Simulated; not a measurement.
# Sb2Cd2Br2S4, r2SCAN: a self-consistent calculation at fixed positions

Program: an electronic-structure code (development build), plane waves with its own PAW datasets. The cell is strained, with displaced atoms. It was generated, and needn't be a real material. It carries a charge of -2 e.

## Input

Lengths are in Å, energies in eV and positions fractional. Keys for the starting density, mixing and convergence are left out.

```yaml
crystal:
  lattice:
    - [0.021431, 3.996448, -0.021523]
    - [6.531771, -1.962957, 0.004021]
    - [0.199341, 0.053906, -9.759467]
  atoms:
    - { symbol: Sb, position: [0.30079, 0.572784, 0.305622] }
    - { symbol: Sb, position: [0.708084, 0.433664, 0.691545] }
    - { symbol: Cd, position: [0.995839, 0.999164, 0.006516] }
    - { symbol: Cd, position: [0.016741, 0.015934, 0.503217] }
    - { symbol: Br, position: [0.37878, 0.738872, 0.926954] }
    - { symbol: Br, position: [0.633478, 0.27331, 0.07686] }
    - { symbol: S, position: [0.360367, 0.690399, 0.556309] }
    - { symbol: S, position: [0.637463, 0.296334, 0.457682] }
    - { symbol: S, position: [0.909012, 0.823416, 0.26143] }
    - { symbol: S, position: [0.090253, 0.168062, 0.737123] }
kpoints:
  mp_grid: { grid: [5, 3, 2], shift: [0.5, 0.0, 0.5] }
magnetization:
  spin_polarized: false
scf:
  occupations: { method: fermi_dirac, width: 0.0897 }
  lower_state_search: "off"
hamiltonian:
  pseudopotentials: { kind: paw }
  xc: r2scan
total_charge: -2
basis:
  ecutwfc: 500
```

## Result

- Free energy: -38732.2426 eV per cell, -3873.2243 eV per atom (its zero depends on the PAW datasets)
- Energy extrapolated to zero smearing: -38732.1710 eV per cell
- Valence electrons: 110
- k-points at the start of the run: 15
- Spin: not polarised

Electrons near each atom are the smooth valence density's integral over a sphere (radii in Å: Sb 1.40, Cd 1.40, Br 1.40, S 1.32). The spheres may overlap, only waves up to 11 Å⁻¹ are summed, and the values aren't ionic charges.

| Atom | Electrons |
|---|---|
| Sb 1 | 13.05 |
| Sb 2 | 13.05 |
| Cd 3 | 18.68 |
| Cd 4 | 18.71 |
| Br 5 | 6.19 |
| Br 6 | 6.17 |
| S 7 | 5.34 |
| S 8 | 5.41 |
| S 9 | 5.39 |
| S 10 | 5.41 |

Long-wave Fourier components of the smooth valence density, as the integral over the cell of the density times exp(-iG·r), in electrons:

| h k l | d, Å | Re | Im |
|---|---|---|---|
| 0 0 1 | 9.759 | -9.83 | -0.16 |
| 0 1 0 | 6.541 | 12.6 | -1.19 |
| 0 1 1 | 5.488 | 20.0 | 1.84 |
| 0 1 -1 | 5.380 | -1.11 | 2.39 |
| 0 0 2 | 4.879 | 20.1 | -3.23 |
| 0 1 2 | 3.952 | 29.9 | -3.22 |
| 0 1 -2 | 3.872 | 48.7 | -1.25 |
| 1 0 0 | 3.833 | 20.4 | -0.88 |
| 1 -1 0 | 3.811 | 25.0 | 0.29 |
| 1 0 1 | 3.588 | -9.21 | 1.90 |
| 1 -1 1 | 3.554 | 10.4 | 0.14 |
| 1 0 -1 | 3.548 | 11.3 | 1.84 |
| 1 -1 -1 | 3.545 | -11.3 | 0.90 |
| 0 2 0 | 3.270 | 25.4 | -3.22 |

This state isn't known to be the ground state.
